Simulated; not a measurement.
# Cd4Ir4Eu4, PBE: a self-consistent calculation at fixed positions

Program: an electronic-structure code (development build), plane waves with its own PAW datasets. The cell is a known structure type with other elements put in, then strained and with its atoms displaced. It was generated, and needn't be a real material.

## Input

Lengths are in Å, energies in eV and positions fractional. Keys for the starting density, mixing and convergence are left out.

```yaml
crystal:
  lattice:
    - [7.383738, -0.167665, 0.013837]
    - [-0.098859, 4.439551, -0.008288]
    - [0.016022, -0.016276, 8.525434]
  atoms:
    - { symbol: Cd, position: [0.118334, 0.262291, 0.065481] }
    - { symbol: Cd, position: [0.36656, 0.77004, 0.536665] }
    - { symbol: Cd, position: [0.632195, 0.314473, 0.459531] }
    - { symbol: Cd, position: [0.828653, 0.771408, 0.925773] }
    - { symbol: Ir, position: [0.254859, 0.281551, 0.378583] }
    - { symbol: Ir, position: [0.240185, 0.746833, 0.854778] }
    - { symbol: Ir, position: [0.774173, 0.297659, 0.127688] }
    - { symbol: Ir, position: [0.724443, 0.756643, 0.609736] }
    - { symbol: Eu, position: [0.032112, 0.195916, 0.651002] }
    - { symbol: Eu, position: [0.456283, 0.706181, 0.197825] }
    - { symbol: Eu, position: [0.530353, 0.228485, 0.824283] }
    - { symbol: Eu, position: [0.976477, 0.761288, 0.312023] }
kpoints:
  mp_grid: { grid: [3, 4, 2], shift: [0.0, 0.0, 0.0] }
magnetization:
  spin_polarized: false
scf:
  occupations: { method: fermi_dirac }
  lower_state_search: "off"
hamiltonian:
  pseudopotentials: { kind: paw }
  xc: pbe
basis:
  ecutwfc: 420
```

## Result

- Free energy: -115801.8335 eV per cell, -9650.1528 eV per atom (its zero depends on the PAW datasets)
- Energy extrapolated to zero smearing: -115800.1248 eV per cell
- Valence electrons: 216
- k-points at the start of the run: 14
- Spin: not polarised

Electrons near each atom are the smooth valence density's integral over a sphere (radii in Å: Cd 1.40, Ir 1.40, Eu 1.40). The spheres may overlap, only waves up to 11 Å⁻¹ are summed, and the values aren't ionic charges.

| Atom | Electrons |
|---|---|
| Cd 1 | 18.86 |
| Cd 2 | 18.98 |
| Cd 3 | 19.02 |
| Cd 4 | 18.82 |
| Ir 5 | 15.98 |
| Ir 6 | 15.75 |
| Ir 7 | 15.87 |
| Ir 8 | 15.99 |
| Eu 9 | 14.74 |
| Eu 10 | 14.75 |
| Eu 11 | 14.71 |
| Eu 12 | 14.75 |

Long-wave Fourier components of the smooth valence density, as its integral over the cell times exp(-iG·r), in electrons:

| h k l | d, Å | Re | Im |
|---|---|---|---|
| 0 0 1 | 8.525 | -8.43 | -1.80 |
| 1 0 0 | 7.378 | -1.72 | 1.30 |
| 1 0 1 | 5.589 | 18.1 | 0.08 |
| 1 0 -1 | 5.569 | 27.3 | 8.82 |
| 0 1 0 | 4.436 | -6.37 | 2.30 |
| 0 0 2 | 4.263 | 18.6 | 1.04 |
| 0 1 -1 | 3.941 | 14.6 | -17.5 |
| 0 1 1 | 3.929 | -13.4 | 12.1 |
| 1 -1 0 | 3.880 | 9.51 | 2.86 |
| 1 1 0 | 3.729 | 7.27 | -9.21 |
| 1 0 2 | 3.697 | 8.02 | -1.77 |
| 2 0 0 | 3.689 | -15.2 | -2.83 |
| 1 0 -2 | 3.685 | -14.0 | 13.1 |
| 1 -1 1 | 3.538 | 3.83 | 2.64 |

This state isn't known to be the ground state.
